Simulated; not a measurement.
# Os4Er2, a composed functional: a self-consistent calculation at fixed positions

Program: an electronic-structure code (development build), plane waves with its own PAW datasets. The cell is a known structure type with other elements put in, at an estimated volume. It was generated, and needn't be a real material.

## Input

Lengths are in Å, energies in eV and positions fractional. Keys for the starting density, mixing and convergence are left out.

```yaml
crystal:
  lattice:
    - [0.0, 3.7322659, 3.7322659]
    - [3.7322659, 0.0, 3.7322659]
    - [3.7322659, 3.7322659, 0.0]
  atoms:
    - { symbol: Os, position: [0.625, 0.625, 0.625] }
    - { symbol: Os, position: [0.125, 0.625, 0.625] }
    - { symbol: Os, position: [0.625, 0.625, 0.125] }
    - { symbol: Os, position: [0.625, 0.125, 0.625] }
    - { symbol: Er, position: [0.0, 0.0, 0.0] }
    - { symbol: Er, position: [0.25, 0.25, 0.25] }
kpoints:
  mp_grid: { grid: [4, 4, 4], shift: [0.0, 0.0, 0.0] }
magnetization:
  spin_polarized: false
scf:
  occupations: { method: fermi_dirac }
  lower_state_search: "off"
hamiltonian:
  pseudopotentials: { kind: paw }
  xc: { exchange: slater, correlation: pbe }
basis:
  ecutwfc: 420
```

## Result

- Free energy: -67687.8405 eV per cell, -11281.3067 eV per atom (its zero depends on the PAW datasets)
- Energy extrapolated to zero smearing: -67687.3267 eV per cell
- Valence electrons: 108
- k-points at the start of the run: 8
- Spin: not polarised

Electrons near each atom are the smooth valence density's integral over a sphere (radii in Å: Os 1.40, Er 1.40). The spheres may overlap, only waves up to 11 Å⁻¹ are summed, and the values aren't ionic charges.

| Atom | Electrons |
|---|---|
| Os 1 | 15.03 |
| Os 2 | 15.03 |
| Os 3 | 15.03 |
| Os 4 | 15.03 |
| Er 5 | 20.17 |
| Er 6 | 20.17 |

Long-wave Fourier components of the smooth valence density, as the integral over the cell of the density times exp(-iG·r), in electrons:

| h k l | d, Å | Re | Im |
|---|---|---|---|
| 0 1 0 | 4.310 | 0.66 | -0.66 |
| 1 0 0 | 4.310 | 0.66 | -0.66 |
| 1 1 1 | 4.310 | 0.66 | 0.66 |
| 0 0 1 | 4.310 | 0.66 | -0.66 |
| 0 1 -1 | 2.639 | 26.3 | 0.00 |
| 1 0 -1 | 2.639 | 26.3 | 0.00 |
| 1 1 2 | 2.639 | 26.3 | 0.00 |
| 1 2 1 | 2.639 | 26.3 | 0.00 |
| 1 -1 0 | 2.639 | 26.3 | 0.00 |
| 2 1 1 | 2.639 | 26.3 | 0.00 |
| 2 2 1 | 2.251 | 20.3 | -20.3 |
| 0 1 2 | 2.251 | 20.3 | 20.3 |
| 0 2 1 | 2.251 | 20.3 | 20.3 |
| 1 0 2 | 2.251 | 20.3 | 20.3 |

This state isn't known to be the ground state. Spin polarisation was switched off, and a magnetic state may lie much lower.
